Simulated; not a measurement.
# Br2Zn4, PBE: a self-consistent calculation at fixed positions

Program: an electronic-structure code (development build), plane waves with its own PAW datasets. The cell is a known structure type with other elements put in, then strained and with its atoms displaced. It was generated, and needn't be a real material.

## Input

Lengths are in Å, energies in eV and positions fractional. Keys for the starting density, mixing and convergence are left out.

```yaml
crystal:
  lattice:
    - [4.135542, 0.002132, -0.041259]
    - [0.002132, 3.93862, 0.016103]
    - [-0.064721, 0.02526, 6.403146]
  atoms:
    - { symbol: Br, position: [0.980141, 0.49663, 0.701649] }
    - { symbol: Br, position: [0.483784, 0.006251, 0.29184] }
    - { symbol: Zn, position: [0.996543, 0.980757, 0.99231] }
    - { symbol: Zn, position: [0.516976, 0.521305, 0.0008] }
    - { symbol: Zn, position: [0.98983, 0.511987, 0.297127] }
    - { symbol: Zn, position: [0.523322, 0.996665, 0.686861] }
kpoints:
  mp_grid: { grid: [4, 5, 3], shift: [0.0, 0.5, 0.5] }
magnetization:
  spin_polarized: false
scf:
  occupations: { method: fermi_dirac }
  lower_state_search: "off"
hamiltonian:
  pseudopotentials: { kind: paw }
  xc: pbe
basis:
  ecutwfc: 420
```

## Result

- Free energy: -18840.2331 eV per cell, -3140.0389 eV per atom (its zero depends on the PAW datasets)
- Energy extrapolated to zero smearing: -18840.1883 eV per cell
- Valence electrons: 62
- k-points at the start of the run: 31
- Spin: not polarised

Electrons near each atom are the smooth valence density's integral over a sphere (radii in Å: Br 1.40, Zn 1.40). The spheres may overlap, only waves up to 11 Å⁻¹ are summed, and the values aren't ionic charges.

| Atom | Electrons |
|---|---|
| Br 1 | 6.20 |
| Br 2 | 6.19 |
| Zn 3 | 11.27 |
| Zn 4 | 11.26 |
| Zn 5 | 11.16 |
| Zn 6 | 11.16 |

Long-wave Fourier components of the smooth valence density, as its integral over the cell times exp(-iG·r), in electrons:

| h k l | d, Å | Re | Im |
|---|---|---|---|
| 0 0 1 | 6.402 | 11.3 | 0.04 |
| 1 0 0 | 4.135 | 0.12 | 3.40 |
| 0 1 0 | 3.938 | 0.04 | 3.12 |
| 1 0 -1 | 3.506 | 2.17 | 10.2 |
| 1 0 1 | 3.442 | -0.68 | -9.26 |
| 0 1 1 | 3.367 | -0.35 | 12.8 |
| 0 1 -1 | 3.343 | -1.07 | -8.64 |
| 0 0 2 | 3.201 | -1.18 | -0.81 |
| 1 1 0 | 2.853 | -5.44 | -0.21 |
| 1 -1 0 | 2.850 | -5.02 | -1.00 |
| 1 -1 -1 | 2.623 | 24.1 | -1.22 |
| 1 1 -1 | 2.614 | 22.3 | -1.70 |
| 1 1 1 | 2.599 | 20.8 | -0.32 |
| 1 -1 1 | 2.585 | 19.3 | 0.04 |

This state isn't known to be the ground state.
